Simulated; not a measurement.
# Bi4Fe4O12, PBE +U: a self-consistent calculation at fixed positions

Program: an electronic-structure code (development build), plane waves with its own PAW datasets. The cell matches entry 4333972 of the Crystallography Open Database, at 1.021 times its volume per atom.

## Input

Lengths are in Å, energies in eV and positions fractional. Keys for the starting density, mixing and convergence are left out.

```yaml
crystal:
  lattice:
    - [8.42280581, 4.92390901, 0.0]
    - [5.61532134, 6.52564568, 4.59170486]
    - [8.42285615, 1.60173667, 4.59170486]
  atoms:
    - { symbol: Bi, position: [0.34748, 0.19438, 0.00129] }
    - { symbol: Bi, position: [0.84748, 0.69438, 0.50129] }
    - { symbol: Bi, position: [0.0977, 0.9445, 0.7512] }
    - { symbol: Bi, position: [0.5977, 0.4445, 0.2512] }
    - { symbol: Fe, position: [0.18165, 0.02305, 0.94905], spin: 4.0 }
    - { symbol: Fe, position: [0.68165, 0.52305, 0.44905], spin: 4.0 }
    - { symbol: Fe, position: [0.42705, 0.27625, 0.19945], spin: -4.0 }
    - { symbol: Fe, position: [0.92705, 0.77625, 0.69945], spin: -4.0 }
    - { symbol: O, position: [0.21, 0.198, 0.6] }
    - { symbol: O, position: [0.71, 0.698, 0.1] }
    - { symbol: O, position: [0.084, 0.309, 0.339] }
    - { symbol: O, position: [0.584, 0.809, 0.839] }
    - { symbol: O, position: [0.1035, 0.7995, 0.3615] }
    - { symbol: O, position: [0.6035, 0.2995, 0.8615] }
    - { symbol: O, position: [0.0535, 0.3465, 0.9165] }
    - { symbol: O, position: [0.5535, 0.8465, 0.4165] }
    - { symbol: O, position: [0.228, 0.66, 0.104] }
    - { symbol: O, position: [0.728, 0.16, 0.604] }
    - { symbol: O, position: [0.239, 0.646, 0.673] }
    - { symbol: O, position: [0.739, 0.146, 0.173] }
kpoints:
  mp_grid: { grid: [4, 4, 4], shift: [0.5, 0.5, 0.5] }
magnetization:
  spin_polarized: true
scf:
  occupations: { method: gaussian, width: 0.0702 }
hamiltonian:
  pseudopotentials: { kind: paw }
  xc: pbe
  hubbard:
    projectors: all-electron-ortho-atomic
    sites: [{ species: Fe, l: d, u_eff: 5.94 }]
basis:
  ecutwfc: 420
```

## Result

- Free energy: -74302.3272 eV per cell, -3715.1164 eV per atom (its zero depends on the PAW datasets)
- Energy extrapolated to zero smearing: -74302.3272 eV per cell
- Valence electrons: 196
- k-points at the start of the run: 32
- Spin: collinear
- Total spin moment of the cell: about 0.0 μB

Electrons near each atom are the smooth valence density's integral over a sphere (radii in Å: Bi 1.40, Fe 1.40, O 0.95). The spheres may overlap, only waves up to 11 Å⁻¹ are summed, and the values aren't ionic charges. The spin moments are the program's own, from other spheres that don't overlap.

| Atom | Electrons | Spin moment, μB |
|---|---|---|
| Bi 1 | 12.69 | 0.00 |
| Bi 2 | 12.69 | 0.00 |
| Bi 3 | 12.65 | 0.00 |
| Bi 4 | 12.65 | 0.00 |
| Fe 5 | 15.45 | 3.89 |
| Fe 6 | 15.45 | 3.89 |
| Fe 7 | 15.82 | -3.85 |
| Fe 8 | 15.82 | -3.85 |
| O 9 | 5.68 | 0.04 |
| O 10 | 5.68 | 0.04 |
| O 11 | 5.69 | 0.05 |
| O 12 | 5.69 | 0.05 |
| O 13 | 5.68 | -0.03 |
| O 14 | 5.68 | -0.03 |
| O 15 | 5.68 | 0.05 |
| O 16 | 5.68 | 0.05 |
| O 17 | 5.70 | -0.04 |
| O 18 | 5.70 | -0.04 |
| O 19 | 5.69 | -0.04 |
| O 20 | 5.69 | -0.04 |

Long-wave Fourier components of the smooth valence density, as its integral over the cell times exp(-iG·r), in electrons:

| h k l | d, Å | Re | Im |
|---|---|---|---|
| 1 1 0 | 4.649 | -1.28 | 1.24 |
| 2 2 2 | 4.592 | 0.92 | 0.54 |
| 1 0 1 | 4.592 | -2.15 | 0.47 |
| 0 1 1 | 4.592 | -2.08 | 0.58 |
| 1 2 1 | 3.989 | 32.9 | -15.1 |
| 1 1 2 | 3.989 | 7.08 | -36.3 |
| 2 1 1 | 3.989 | 2.78 | -34.8 |
| 3 3 2 | 2.834 | -50.6 | 27.6 |
| 0 1 -1 | 2.834 | 34.9 | -43.1 |
| 1 0 -1 | 2.833 | -14.7 | -53.5 |
| 2 3 3 | 2.808 | -8.42 | -49.8 |
| 1 -1 0 | 2.808 | 30.5 | -42.9 |
| 3 2 3 | 2.808 | -48.9 | -19.1 |
| 2 3 1 | 2.420 | 0.94 | -1.67 |

This state isn't known to be the ground state.
